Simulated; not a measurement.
# Se, a composed functional: a self-consistent calculation at fixed positions

Program: an electronic-structure code (development build), plane waves with its own PAW datasets. The system is an isolated atom, molecule or cluster in a periodic box.

## Input

Lengths are in Å, energies in eV and positions fractional. Keys for the starting density, mixing and convergence are left out.

```yaml
crystal:
  lattice:
    - [10.750944, 0.0, 0.0]
    - [0.0, 10.750944, 0.0]
    - [0.0, 0.0, 10.750944]
  atoms:
    - { symbol: Se, position: [0.5, 0.5, 0.5], spin: 2.0 }
kpoints:
  mp_grid: { grid: [1, 1, 1], shift: [0.0, 0.0, 0.0] }
magnetization:
  spin_polarized: true
scf:
  occupations: { method: fermi_dirac, width: 0.0117 }
hamiltonian:
  pseudopotentials: { kind: paw }
  xc: { exchange: r2scan, correlation: pbe }
basis:
  ecutwfc: 500
```

## Result

- Free energy: -5475.0594 eV per cell, -5475.0594 eV per atom (its zero depends on the PAW datasets)
- Energy extrapolated to zero smearing: -5475.0594 eV per cell
- Valence electrons: 16
- k-points at the start of the run: 1 (the crystal's symmetry wasn't imposed)
- Spin: collinear
- Total spin moment of the cell: about -2.0 μB

Electrons near each atom are the smooth valence density's integral over a sphere (radii in Å: Se 1.40). The spheres may overlap, only waves up to 11 Å⁻¹ are summed, and the values aren't ionic charges. The spin moments are the program's own, from other spheres that don't overlap.

| Atom | Electrons | Spin moment, μB |
|---|---|---|
| Se 1 | 14.50 | -2.00 |

Long-wave Fourier components of the smooth valence density, as its integral over the cell times exp(-iG·r), in electrons:

| h k l | d, Å | Re | Im |
|---|---|---|---|
| 0 0 1 | 10.751 | -15.4 | 0.00 |
| 0 1 0 | 10.751 | -15.4 | 0.00 |
| 1 0 0 | 10.751 | -15.4 | 0.00 |
| 0 1 1 | 7.602 | 14.7 | 0.00 |
| 0 1 -1 | 7.602 | 14.9 | 0.00 |
| 1 0 1 | 7.602 | 14.9 | 0.00 |
| 1 0 -1 | 7.602 | 14.9 | 0.00 |
| 1 1 0 | 7.602 | 14.9 | 0.00 |
| 1 -1 0 | 7.602 | 14.9 | 0.00 |
| 1 1 1 | 6.207 | -14.3 | 0.00 |
| 1 1 -1 | 6.207 | -14.5 | 0.00 |
| 1 -1 1 | 6.207 | -14.5 | 0.00 |
| 1 -1 -1 | 6.207 | -14.3 | 0.00 |
| 0 0 2 | 5.375 | 13.8 | 0.00 |

This state isn't known to be the ground state.
